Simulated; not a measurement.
# N2CeSr, a composed functional: a self-consistent calculation at fixed positions

Program: an electronic-structure code (development build), plane waves with its own PAW datasets. The cell is strained, with displaced atoms. It was generated, and needn't be a real material.

## Input

Lengths are in Å, energies in eV and positions fractional. Keys for the starting density, mixing and convergence are left out.

```yaml
crystal:
  lattice:
    - [1.837925, 3.136795, 0.040249]
    - [-1.78027, 3.103508, 0.021472]
    - [-1.768455, 1.082299, 5.962321]
  atoms:
    - { symbol: "N", position: [0.238978, 0.534383, 0.699947] }
    - { symbol: "N", position: [0.77512, 0.449654, 0.29455] }
    - { symbol: Ce, position: [0.491524, 0.997826, 0.49651] }
    - { symbol: Sr, position: [0.999055, 0.002159, 0.999705] }
kpoints:
  mp_grid: { grid: [6, 6, 3], shift: [0.5, 0.0, 0.0] }
magnetization:
  spin_polarized: false
scf:
  occupations: { method: fermi_dirac }
  lower_state_search: "off"
hamiltonian:
  pseudopotentials: { kind: paw }
  xc: { exchange: b88, correlation: pbe }
basis:
  ecutwfc: 420
```

## Result

- Free energy: -10932.7321 eV per cell, -2733.1830 eV per atom (its zero depends on the PAW datasets)
- Energy extrapolated to zero smearing: -10932.7314 eV per cell
- Valence electrons: 32
- k-points at the start of the run: 54
- Spin: not polarised

Electrons near each atom are the smooth valence density's integral over a sphere (radii in Å: N 1.02, Ce 1.40, Sr 1.40). The spheres may overlap, only waves up to 11 Å⁻¹ are summed, and the values aren't ionic charges.

| Atom | Electrons |
|---|---|
| N 1 | 4.78 |
| N 2 | 4.79 |
| Ce 3 | 9.53 |
| Sr 4 | 8.15 |

Long-wave Fourier components of the smooth valence density, as its integral over the cell times exp(-iG·r), in electrons:

| h k l | d, Å | Re | Im |
|---|---|---|---|
| 0 0 1 | 5.960 | -4.07 | -0.23 |
| 1 0 0 | 3.117 | 0.89 | -0.27 |
| 1 1 0 | 3.063 | 1.21 | -0.35 |
| 0 1 1 | 3.060 | 0.31 | -0.20 |
| 0 0 2 | 2.980 | 3.29 | 0.02 |
| 1 1 1 | 2.963 | 2.17 | 0.22 |
| 1 0 -1 | 2.958 | 2.23 | 0.59 |
| 0 1 0 | 2.932 | 2.29 | -0.34 |
| 1 0 1 | 2.600 | 13.0 | 0.13 |
| 0 1 2 | 2.551 | 12.8 | 0.64 |
| 1 1 -1 | 2.535 | 12.4 | 0.04 |
| 1 1 2 | 2.374 | 2.89 | -0.23 |
| 1 0 -2 | 2.344 | 3.04 | -0.22 |
| 0 1 -1 | 2.343 | 3.43 | 0.06 |

This state isn't known to be the ground state.
